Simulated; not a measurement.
# Nb4Rh4Ge4, PBE: a self-consistent calculation at fixed positions

Program: an electronic-structure code (development build), plane waves with its own PAW datasets. The cell is a known structure type with other elements put in, at an estimated volume. It was generated, and needn't be a real material.

## Input

Lengths are in Å, energies in eV and positions fractional. Keys for the starting density, mixing and convergence are left out.

```yaml
crystal:
  lattice:
    - [6.338206, 0.0, 0.0]
    - [0.0, 3.821796, 0.0]
    - [0.0, 0.0, 7.277232]
  atoms:
    - { symbol: Nb, position: [0.9746, 0.25, 0.6787] }
    - { symbol: Nb, position: [0.5254, 0.75, 0.1787] }
    - { symbol: Nb, position: [0.4746, 0.25, 0.8213] }
    - { symbol: Nb, position: [0.0254, 0.75, 0.3213] }
    - { symbol: Rh, position: [0.355, 0.25, 0.4382] }
    - { symbol: Rh, position: [0.145, 0.75, 0.9382] }
    - { symbol: Rh, position: [0.855, 0.25, 0.0618] }
    - { symbol: Rh, position: [0.645, 0.75, 0.5618] }
    - { symbol: Ge, position: [0.7389, 0.25, 0.3753] }
    - { symbol: Ge, position: [0.7611, 0.75, 0.8753] }
    - { symbol: Ge, position: [0.2389, 0.25, 0.1247] }
    - { symbol: Ge, position: [0.2611, 0.75, 0.6247] }
kpoints:
  mp_grid: { grid: [3, 5, 3], shift: [0.5, 0.0, 0.0] }
magnetization:
  spin_polarized: false
scf:
  occupations: { method: fermi_dirac }
  lower_state_search: "off"
hamiltonian:
  pseudopotentials: { kind: paw }
  xc: pbe
basis:
  ecutwfc: 420
```

## Result

- Free energy: -61007.5865 eV per cell, -5083.9655 eV per atom (its zero depends on the PAW datasets)
- Energy extrapolated to zero smearing: -61007.5153 eV per cell
- Valence electrons: 176
- k-points at the start of the run: 12
- Spin: not polarised

Electrons near each atom are the smooth valence density's integral over a sphere (radii in Å: Nb 1.40, Rh 1.40, Ge 1.40). The spheres may overlap, only waves up to 11 Å⁻¹ are summed, and the values aren't ionic charges.

| Atom | Electrons |
|---|---|
| Nb 1 | 11.39 |
| Nb 2 | 11.39 |
| Nb 3 | 11.39 |
| Nb 4 | 11.39 |
| Rh 5 | 16.70 |
| Rh 6 | 16.70 |
| Rh 7 | 16.70 |
| Rh 8 | 16.70 |
| Ge 9 | 13.75 |
| Ge 10 | 13.75 |
| Ge 11 | 13.75 |
| Ge 12 | 13.75 |

Long-wave Fourier components of the smooth valence density, as its integral over the cell times exp(-iG·r), in electrons:

| h k l | d, Å | Re | Im |
|---|---|---|---|
| 1 0 1 | 4.779 | 17.3 | 0.00 |
| 1 0 -1 | 4.779 | 17.3 | 0.00 |
| 0 0 2 | 3.639 | 15.0 | 0.00 |
| 0 1 1 | 3.384 | -19.4 | 0.00 |
| 0 1 -1 | 3.384 | 19.4 | 0.00 |
| 2 0 0 | 3.169 | -23.5 | 0.00 |
| 1 0 2 | 3.156 | -11.5 | 0.00 |
| 1 0 -2 | 3.156 | 11.5 | 0.00 |
| 1 1 1 | 2.985 | 2.09 | 0.00 |
| 1 1 -1 | 2.985 | 2.09 | 0.00 |
| 1 -1 1 | 2.985 | -2.09 | 0.00 |
| 1 -1 -1 | 2.985 | -2.09 | 0.00 |
| 2 0 1 | 2.905 | 4.24 | 0.00 |
| 2 0 -1 | 2.905 | -4.24 | 0.00 |

This state isn't known to be the ground state.
